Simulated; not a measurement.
# Al, PBE: a self-consistent calculation at fixed positions

Program: an electronic-structure code (development build), plane waves with its own PAW datasets. The system is an isolated atom, molecule or cluster in a periodic box.

## Input

Lengths are in Å, energies in eV and positions fractional. Keys for the starting density, mixing and convergence are left out.

```yaml
crystal:
  lattice:
    - [7.465291, 0.0, 0.0]
    - [0.0, 7.537846, 0.0]
    - [0.0, 0.0, 6.651419]
  atoms:
    - { symbol: Al, position: [0.957448, 0.975234, 0.742336] }
kpoints:
  mp_grid: { grid: [1, 1, 1], shift: [0.0, 0.0, 0.0] }
magnetization:
  spin_polarized: false
scf:
  occupations: { method: fermi_dirac }
  lower_state_search: "off"
hamiltonian:
  pseudopotentials: { kind: paw }
  xc: pbe
basis:
  ecutwfc: 420
```

## Result

- Free energy: -533.9780 eV per cell, -533.9780 eV per atom (its zero depends on the PAW datasets)
- Energy extrapolated to zero smearing: -533.8473 eV per cell
- Valence electrons: 3
- k-points at the start of the run: 1
- Spin: not polarised

Electrons near each atom are the smooth valence density's integral over a sphere (radii in Å: Al 1.40). The spheres may overlap, only waves up to 11 Å⁻¹ are summed, and the values aren't ionic charges.

| Atom | Electrons |
|---|---|
| Al 1 | 1.54 |

Long-wave Fourier components of the smooth valence density, as its integral over the cell times exp(-iG·r), in electrons:

| h k l | d, Å | Re | Im |
|---|---|---|---|
| 0 1 0 | 7.538 | 2.16 | 0.34 |
| 1 0 0 | 7.465 | 2.10 | 0.58 |
| 0 0 1 | 6.651 | -0.10 | 2.09 |
| 1 1 0 | 5.304 | 1.47 | 0.66 |
| 1 -1 0 | 5.304 | 1.60 | 0.18 |
| 0 1 1 | 4.987 | -0.31 | 1.52 |
| 0 1 -1 | 4.987 | 0.17 | -1.54 |
| 1 0 1 | 4.966 | -0.48 | 1.47 |
| 1 0 -1 | 4.966 | 0.34 | -1.51 |
| 1 1 1 | 4.147 | -0.52 | 1.02 |
| 1 1 -1 | 4.147 | 0.42 | -1.07 |
| 1 -1 1 | 4.147 | -0.18 | 1.13 |
| 1 -1 -1 | 4.147 | 0.07 | -1.15 |
| 0 2 0 | 3.769 | 0.82 | 0.26 |

This state isn't known to be the ground state.
